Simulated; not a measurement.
# Br2N2Hf2, r2SCAN: a self-consistent calculation at fixed positions

Program: an electronic-structure code (development build), plane waves with its own PAW datasets. The cell is disordered. It was generated, and needn't be a real material.

## Input

Lengths are in Å, energies in eV and positions fractional. Keys for the starting density, mixing and convergence are left out.

```yaml
crystal:
  lattice:
    - [4.791699, -0.826729, -0.041105]
    - [0.864786, 5.400712, -0.195026]
    - [-0.766888, -0.196407, 5.022317]
  atoms:
    - { symbol: Br, position: [0.684663, 0.277708, 0.168118] }
    - { symbol: Br, position: [0.893905, 0.781889, 0.475665] }
    - { symbol: "N", position: [0.093496, 0.667803, 0.111832] }
    - { symbol: "N", position: [0.291815, 0.088473, 0.304075] }
    - { symbol: Hf, position: [0.046162, 0.300033, 0.718675] }
    - { symbol: Hf, position: [0.553503, 0.754042, 0.911473] }
kpoints:
  mp_grid: { grid: [4, 4, 4], shift: [0.5, 0.0, 0.0] }
magnetization:
  spin_polarized: false
scf:
  occupations: { method: fermi_dirac }
  lower_state_search: "off"
hamiltonian:
  pseudopotentials: { kind: paw }
  xc: r2scan
basis:
  ecutwfc: 500
```

## Result

- Free energy: -37814.0721 eV per cell, -6302.3454 eV per atom (its zero depends on the PAW datasets)
- Energy extrapolated to zero smearing: -37814.0076 eV per cell
- Valence electrons: 76
- k-points at the start of the run: 32
- Spin: not polarised

Electrons near each atom are the smooth valence density's integral over a sphere (radii in Å: Br 1.40, N 1.02, Hf 1.40). The spheres may overlap, only waves up to 11 Å⁻¹ are summed, and the values aren't ionic charges.

| Atom | Electrons |
|---|---|
| Br 1 | 6.06 |
| Br 2 | 6.11 |
| N 3 | 4.45 |
| N 4 | 4.31 |
| Hf 5 | 23.47 |
| Hf 6 | 23.45 |

Long-wave Fourier components of the smooth valence density, as its integral over the cell times exp(-iG·r), in electrons:

| h k l | d, Å | Re | Im |
|---|---|---|---|
| 0 1 0 | 5.445 | -4.75 | 2.62 |
| 0 0 1 | 5.001 | 13.7 | 20.7 |
| 1 0 0 | 4.806 | 4.68 | 1.72 |
| 0 1 -1 | 3.882 | -7.62 | 25.3 |
| 1 0 -1 | 3.763 | -20.6 | -2.83 |
| 1 -1 0 | 3.652 | 2.88 | 27.7 |
| 1 1 0 | 3.556 | -18.1 | -27.8 |
| 0 1 1 | 3.512 | 3.24 | 10.6 |
| 1 0 1 | 3.228 | -18.0 | 12.8 |
| 1 1 -1 | 3.178 | -23.5 | 3.26 |
| 1 -1 -1 | 3.020 | 29.7 | 6.25 |
| 1 -1 1 | 2.883 | -31.4 | 16.2 |
| 0 2 0 | 2.723 | -33.5 | 6.64 |
| 1 1 1 | 2.681 | 21.3 | -20.4 |

This state isn't known to be the ground state.
